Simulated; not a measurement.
# O4H2Cr2, r2SCAN: a self-consistent calculation at fixed positions

Program: an electronic-structure code (development build), plane waves with its own PAW datasets. The cell matches entry 1534363 of the Crystallography Open Database, at 1.035 times its volume per atom.

## Input

Lengths are in Å, energies in eV and positions fractional. Keys for the starting density, mixing and convergence are left out.

```yaml
crystal:
  lattice:
    - [4.92951698, 0.0, 0.0]
    - [0.0, 4.38224247, 0.0]
    - [0.0, 0.0, 2.99736483]
  atoms:
    - { symbol: O, position: [0.616, 0.991, 0.0] }
    - { symbol: O, position: [0.116, 0.009, 0.5] }
    - { symbol: H, position: [0.492, 0.178, 0.0] }
    - { symbol: H, position: [0.992, 0.822, 0.5] }
    - { symbol: Cr, position: [0.0, 0.25, 0.0] }
    - { symbol: Cr, position: [0.5, 0.75, 0.5] }
    - { symbol: O, position: [0.306, 0.486, 0.0] }
    - { symbol: O, position: [0.806, 0.514, 0.5] }
kpoints:
  mp_grid: { grid: [4, 4, 6], shift: [0.5, 0.5, 0.0] }
magnetization:
  spin_polarized: false
scf:
  occupations: { method: fermi_dirac, width: 0.0144 }
  lower_state_search: "off"
hamiltonian:
  pseudopotentials: { kind: paw }
  xc: r2scan
basis:
  ecutwfc: 500
```

## Result

- Free energy: -9071.4085 eV per cell, -1133.9261 eV per atom (its zero depends on the PAW datasets)
- Energy extrapolated to zero smearing: -9071.4061 eV per cell
- Valence electrons: 54
- k-points at the start of the run: 16
- Spin: not polarised

Electrons near each atom are the smooth valence density's integral over a sphere (radii in Å: O 0.95, H 0.66, Cr 1.40). The spheres may overlap, only waves up to 11 Å⁻¹ are summed, and the values aren't ionic charges.

| Atom | Electrons |
|---|---|
| O 1 | 5.94 |
| O 2 | 5.94 |
| H 3 | 0.94 |
| H 4 | 0.94 |
| Cr 5 | 14.14 |
| Cr 6 | 14.14 |
| O 7 | 5.71 |
| O 8 | 5.71 |

Long-wave Fourier components of the smooth valence density, as the integral over the cell of the density times exp(-iG·r), in electrons:

| h k l | d, Å | Re | Im |
|---|---|---|---|
| 0 1 0 | 4.382 | 0.53 | 0.00 |
| 1 1 0 | 3.275 | -1.18 | -18.7 |
| 1 -1 0 | 3.275 | 1.18 | 18.7 |
| 1 0 1 | 2.561 | 7.10 | -2.23 |
| 1 0 -1 | 2.561 | 7.10 | -2.23 |
| 0 1 1 | 2.474 | 0.00 | -17.2 |
| 0 1 -1 | 2.474 | 0.00 | -17.2 |
| 2 0 0 | 2.465 | 12.0 | -2.71 |
| 1 1 1 | 2.211 | -3.17 | 10.9 |
| 1 1 -1 | 2.211 | -3.17 | 10.9 |
| 1 -1 1 | 2.211 | -3.17 | 10.9 |
| 1 -1 -1 | 2.211 | -3.17 | 10.9 |
| 0 2 0 | 2.191 | -1.44 | 0.00 |
| 2 1 0 | 2.148 | 6.16 | -10.9 |

This state isn't known to be the ground state. Spin polarisation was switched off, and a magnetic state may lie much lower.
